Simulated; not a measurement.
# OsMgSr2O6, r2SCAN: a self-consistent calculation at fixed positions

Program: an electronic-structure code (development build), plane waves with its own PAW datasets. The cell is a known structure type with other elements put in, at an estimated volume. It was generated, and needn't be a real material.

## Input

Lengths are in Å, energies in eV and positions fractional. Keys for the starting density, mixing and convergence are left out.

```yaml
crystal:
  lattice:
    - [0.0, 4.03573324, 4.03573324]
    - [4.03573324, 0.0, 4.03573324]
    - [4.03573324, 4.03573324, 0.0]
  atoms:
    - { symbol: Os, position: [0.0, 0.0, 0.0], spin: 2.0 }
    - { symbol: Mg, position: [0.5, 0.5, 0.5] }
    - { symbol: Sr, position: [0.25, 0.25, 0.25] }
    - { symbol: Sr, position: [0.75, 0.75, 0.75] }
    - { symbol: O, position: [0.760175769, 0.239824231, 0.239824231] }
    - { symbol: O, position: [0.239824231, 0.760175769, 0.760175769] }
    - { symbol: O, position: [0.239824231, 0.760175769, 0.239824231] }
    - { symbol: O, position: [0.760175769, 0.239824231, 0.760175769] }
    - { symbol: O, position: [0.239824231, 0.239824231, 0.760175769] }
    - { symbol: O, position: [0.760175769, 0.760175769, 0.239824231] }
kpoints:
  mp_grid: { grid: [4, 4, 4], shift: [0.0, 0.0, 0.0] }
magnetization:
  spin_polarized: true
scf:
  occupations: { method: fermi_dirac }
hamiltonian:
  pseudopotentials: { kind: paw }
  xc: r2scan
basis:
  ecutwfc: 500
```

## Result

- Free energy: -23854.6510 eV per cell, -2385.4651 eV per atom (its zero depends on the PAW datasets)
- Energy extrapolated to zero smearing: -23854.5978 eV per cell
- Valence electrons: 82
- k-points at the start of the run: 8
- Spin: collinear
- Total spin moment of the cell: about 2.0 μB

Electrons near each atom are the smooth valence density's integral over a sphere (radii in Å: Os 1.40, Mg 1.40, Sr 1.40, O 0.95). The spheres may overlap, only waves up to 11 Å⁻¹ are summed, and the values aren't ionic charges. The spin moments are the program's own, from other spheres that don't overlap.

| Atom | Electrons | Spin moment, μB |
|---|---|---|
| Os 1 | 15.64 | 0.93 |
| Mg 2 | 9.50 | 0.00 |
| Sr 3 | 7.96 | 0.01 |
| Sr 4 | 7.96 | 0.01 |
| O 5 | 5.74 | 0.07 |
| O 6 | 5.74 | 0.07 |
| O 7 | 5.74 | 0.07 |
| O 8 | 5.74 | 0.07 |
| O 9 | 5.74 | 0.07 |
| O 10 | 5.74 | 0.07 |

Long-wave Fourier components of the smooth valence density, as its integral over the cell times exp(-iG·r), in electrons:

| h k l | d, Å | Re | Im |
|---|---|---|---|
| 0 0 1 | 4.660 | 5.82 | 0.00 |
| 0 1 0 | 4.660 | 5.82 | 0.00 |
| 1 0 0 | 4.660 | 5.82 | 0.00 |
| 1 1 1 | 4.660 | 5.82 | 0.00 |
| 0 1 1 | 4.036 | 17.2 | 0.00 |
| 1 0 1 | 4.036 | 17.2 | 0.00 |
| 1 1 0 | 4.036 | 17.2 | 0.00 |
| 0 1 -1 | 2.854 | 15.3 | 0.00 |
| 1 0 -1 | 2.854 | 15.3 | 0.00 |
| 1 1 2 | 2.854 | 15.3 | 0.00 |
| 1 2 1 | 2.854 | 15.3 | 0.00 |
| 1 -1 0 | 2.854 | 15.3 | 0.00 |
| 2 1 1 | 2.854 | 15.3 | 0.00 |
| 0 0 2 | 2.330 | -15.4 | 0.00 |

This state isn't known to be the ground state.
